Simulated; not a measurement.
# EuAgCs2Cl6, r2SCAN +U: a self-consistent calculation at fixed positions

Program: an electronic-structure code (development build), plane waves with its own PAW datasets. The cell is a known structure type with other elements put in, at an estimated volume. It was generated, and needn't be a real material.

## Input

Lengths are in Å, energies in eV and positions fractional. Keys for the starting density, mixing and convergence are left out.

```yaml
crystal:
  lattice:
    - [0.0, 5.47633674, 5.47633674]
    - [5.47633674, 0.0, 5.47633674]
    - [5.47633674, 5.47633674, 0.0]
  atoms:
    - { symbol: Eu, position: [0.0, 0.0, 0.0], spin: 6.0 }
    - { symbol: Ag, position: [0.5, 0.5, 0.5] }
    - { symbol: Cs, position: [0.25, 0.25, 0.25] }
    - { symbol: Cs, position: [0.75, 0.75, 0.75] }
    - { symbol: Cl, position: [0.75108025, 0.24891975, 0.24891975] }
    - { symbol: Cl, position: [0.24891975, 0.75108025, 0.75108025] }
    - { symbol: Cl, position: [0.24891975, 0.75108025, 0.24891975] }
    - { symbol: Cl, position: [0.75108025, 0.24891975, 0.75108025] }
    - { symbol: Cl, position: [0.24891975, 0.24891975, 0.75108025] }
    - { symbol: Cl, position: [0.75108025, 0.75108025, 0.24891975] }
kpoints:
  mp_grid: { grid: [3, 3, 3], shift: [0.0, 0.0, 0.0] }
magnetization:
  spin_polarized: true
scf:
  occupations: { method: fermi_dirac, width: 0.0449 }
hamiltonian:
  pseudopotentials: { kind: paw }
  xc: r2scan
  hubbard:
    projectors: all-electron-ortho-atomic
    sites: [{ species: Eu, l: f, u_eff: 4.44 }]
basis:
  ecutwfc: 500
```

## Result

- Free energy: -34276.7920 eV per cell, -3427.6792 eV per atom (its zero depends on the PAW datasets)
- Energy extrapolated to zero smearing: -34276.7896 eV per cell
- Valence electrons: 96
- k-points at the start of the run: 14 (the crystal's symmetry wasn't imposed)
- Spin: collinear
- Total spin moment of the cell: about 6.0 μB

Electrons near each atom are the smooth valence density's integral over a sphere (radii in Å: Eu 1.40, Ag 1.40, Cs 1.40, Cl 1.28). The spheres may overlap, only waves up to 11 Å⁻¹ are summed, and the values aren't ionic charges. The spin moments are the program's own, from other spheres that don't overlap.

| Atom | Electrons | Spin moment, μB |
|---|---|---|
| Eu 1 | 14.54 | 6.13 |
| Ag 2 | 17.82 | -0.06 |
| Cs 3 | 6.66 | 0.00 |
| Cs 4 | 6.66 | 0.00 |
| Cl 5 | 6.23 | -0.03 |
| Cl 6 | 6.23 | -0.03 |
| Cl 7 | 6.23 | -0.03 |
| Cl 8 | 6.23 | -0.03 |
| Cl 9 | 6.23 | -0.03 |
| Cl 10 | 6.23 | -0.03 |

Eigenvalues of the Hubbard occupation matrices (spin up; spin down):

- Eu 1 4f: 0.17 1.00 1.00 1.00 1.00 1.00 1.00; 0.00 0.00 0.00 0.00 0.01 0.01 0.01

Long-wave Fourier components of the smooth valence density, as its integral over the cell times exp(-iG·r), in electrons:

| h k l | d, Å | Re | Im |
|---|---|---|---|
| 0 0 1 | 6.324 | -2.55 | 0.00 |
| 0 1 0 | 6.324 | -2.55 | 0.00 |
| 1 0 0 | 6.324 | -2.55 | 0.00 |
| 1 1 1 | 6.324 | -2.55 | 0.00 |
| 0 1 1 | 5.476 | 29.4 | 0.00 |
| 1 0 1 | 5.476 | 29.4 | 0.00 |
| 1 1 0 | 5.476 | 29.4 | 0.00 |
| 0 1 -1 | 3.872 | 25.6 | 0.00 |
| 1 0 -1 | 3.872 | 25.6 | 0.00 |
| 1 1 2 | 3.872 | 25.6 | 0.00 |
| 1 2 1 | 3.872 | 25.6 | 0.00 |
| 1 -1 0 | 3.872 | 25.6 | 0.00 |
| 2 1 1 | 3.872 | 25.6 | 0.00 |
| 0 1 2 | 3.302 | -3.26 | 0.00 |

This state isn't known to be the ground state.
